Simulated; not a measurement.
# Si4Ni4La2, r2SCAN: a self-consistent calculation at fixed positions

Program: an electronic-structure code (development build), plane waves with its own PAW datasets. The cell is a known structure type with other elements put in, at an estimated volume. It was generated, and needn't be a real material.

## Input

Lengths are in Å, energies in eV and positions fractional. Keys for the starting density, mixing and convergence are left out.

```yaml
crystal:
  lattice:
    - [0.0, 4.004413, 0.0]
    - [4.091973, 0.0, 0.0]
    - [2.045987, 2.002207, -10.161831]
  atoms:
    - { symbol: Si, position: [0.606, 0.356, 0.288] }
    - { symbol: Si, position: [0.394, 0.644, 0.712] }
    - { symbol: Ni, position: [0.9629, 0.7129, 0.5742] }
    - { symbol: Ni, position: [0.0371, 0.2871, 0.4258] }
    - { symbol: Ni, position: [0.4619, 0.2119, 0.5762] }
    - { symbol: Ni, position: [0.5381, 0.7881, 0.4238] }
    - { symbol: La, position: [0.165, 0.915, 0.17] }
    - { symbol: La, position: [0.835, 0.085, 0.83] }
    - { symbol: Si, position: [0.716, 0.466, 0.068] }
    - { symbol: Si, position: [0.284, 0.534, 0.932] }
kpoints:
  mp_grid: { grid: [5, 5, 2], shift: [0.0, 0.0, 0.5] }
magnetization:
  spin_polarized: false
scf:
  occupations: { method: fermi_dirac, width: 0.0607 }
  lower_state_search: "off"
hamiltonian:
  pseudopotentials: { kind: paw }
  xc: r2scan
basis:
  ecutwfc: 500
```

## Result

- Free energy: -38471.0276 eV per cell, -3847.1028 eV per atom (its zero depends on the PAW datasets)
- Energy extrapolated to zero smearing: -38470.9704 eV per cell
- Valence electrons: 110
- k-points at the start of the run: 25
- Spin: not polarised

Electrons near each atom are the smooth valence density's integral over a sphere (radii in Å: Si 1.40, Ni 1.38, La 1.40). The spheres may overlap, only waves up to 11 Å⁻¹ are summed, and the values aren't ionic charges.

| Atom | Electrons |
|---|---|
| Si 1 | 3.64 |
| Si 2 | 3.64 |
| Ni 3 | 17.61 |
| Ni 4 | 17.61 |
| Ni 5 | 17.61 |
| Ni 6 | 17.61 |
| La 7 | 8.35 |
| La 8 | 8.35 |
| Si 9 | 3.72 |
| Si 10 | 3.72 |

Long-wave Fourier components of the smooth valence density, as its integral over the cell times exp(-iG·r), in electrons:

| h k l | d, Å | Re | Im |
|---|---|---|---|
| 0 0 1 | 10.162 | -48.0 | 0.00 |
| 0 0 2 | 5.081 | 28.7 | 0.00 |
| 0 1 0 | 4.011 | 4.22 | 0.00 |
| 0 1 1 | 4.011 | 4.22 | 0.00 |
| 1 0 0 | 3.929 | 2.21 | 0.00 |
| 1 0 1 | 3.929 | -2.21 | 0.00 |
| 0 1 -1 | 3.503 | -0.37 | 0.00 |
| 0 1 2 | 3.503 | -0.37 | 0.00 |
| 1 0 2 | 3.447 | -6.35 | 0.00 |
| 1 0 -1 | 3.447 | 6.35 | 0.00 |
| 0 0 3 | 3.387 | -15.6 | 0.00 |
| 0 1 3 | 2.884 | -6.70 | 0.00 |
| 0 1 -2 | 2.884 | -6.69 | 0.00 |
| 1 0 -2 | 2.853 | 4.16 | 0.00 |

This state isn't known to be the ground state.
